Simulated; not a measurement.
# PbGeS4Li2Bi, a composed functional: a self-consistent calculation at fixed positions

Program: an electronic-structure code (development build), plane waves with its own PAW datasets. The cell is a crystal's, with a point defect. It was generated, and needn't be a real material.

## Input

Lengths are in Å, energies in eV and positions fractional. Keys for the starting density, mixing and convergence are left out.

```yaml
crystal:
  lattice:
    - [-3.479935, 3.473023, 4.17149]
    - [3.575324, -3.608317, 4.365375]
    - [3.317997, 3.446379, -4.285203]
  atoms:
    - { symbol: Pb, position: [0.06646, 0.986825, 0.013542] }
    - { symbol: Ge, position: [0.494798, 0.486257, 0.996075] }
    - { symbol: S, position: [0.474656, 0.484047, 0.616893] }
    - { symbol: S, position: [0.580384, 0.167849, 0.036834] }
    - { symbol: S, position: [0.914107, 0.904775, 0.44997] }
    - { symbol: S, position: [0.127859, 0.497235, 0.014514] }
    - { symbol: Li, position: [0.782106, 0.242554, 0.530883] }
    - { symbol: Li, position: [0.240858, 0.748504, 0.460667] }
    - { symbol: Bi, position: [0.426714, 0.895218, 0.100199] }
kpoints:
  mp_grid: { grid: [2, 2, 2], shift: [0, 0, 0] }
magnetization:
  spin_polarized: false
scf:
  occupations: { method: gaussian, width: 0.0738 }
hamiltonian:
  pseudopotentials: { kind: paw }
  xc:
    exchange: hjs_pbesol
    correlation: pbesol
    exx: { coeff: 0.331, omega: 0.24 }
basis:
  ecutwfc: 420
```

## Result

The hybrid ran on the mesh above. Its free energy and density were then corrected to a 4×4×4 mesh, by adding the change that a PBEsol run showed between the two meshes.

- Free energy: -32355.7645 eV per cell, -3595.0849 eV per atom (its zero depends on the PAW datasets)
- Valence electrons: 73
- k-points at the start of the run: 8
- Spin: not polarised

Electrons near each atom are the smooth valence density's integral over a sphere (radii in Å: Pb 1.40, Ge 1.40, S 1.32, Li 1.40, Bi 1.40). The spheres may overlap, only waves up to 11 Å⁻¹ are summed, and the values aren't ionic charges.

| Atom | Electrons |
|---|---|
| Pb 1 | 12.07 |
| Ge 2 | 12.83 |
| S 3 | 5.19 |
| S 4 | 5.54 |
| S 5 | 5.20 |
| S 6 | 5.34 |
| Li 7 | 2.98 |
| Li 8 | 2.73 |
| Bi 9 | 13.42 |

Long-wave Fourier components of the smooth valence density, as its integral over the cell times exp(-iG·r), in electrons:

| h k l | d, Å | Re | Im |
|---|---|---|---|
| 0 1 -1 | 5.455 | -1.74 | 10.9 |
| 0 1 0 | 5.416 | 5.46 | 5.20 |
| 1 0 -1 | 5.303 | -9.17 | -13.4 |
| 1 0 0 | 5.290 | -13.2 | -9.54 |
| 1 -1 0 | 4.995 | 7.48 | -2.03 |
| 0 0 1 | 4.769 | 27.9 | -7.22 |
| 1 1 -1 | 4.266 | 9.22 | -11.4 |
| 1 -1 1 | 3.456 | 4.03 | 4.26 |
| 1 -1 -1 | 3.443 | 3.64 | -9.69 |
| 0 2 -1 | 3.307 | 16.8 | 4.29 |
| 1 1 -2 | 3.190 | 25.7 | 1.89 |
| 2 0 -1 | 3.184 | 18.2 | -6.61 |
| 1 1 0 | 3.169 | 19.2 | -0.74 |
| 1 -2 1 | 2.991 | -2.50 | -1.49 |

This state isn't known to be the ground state.
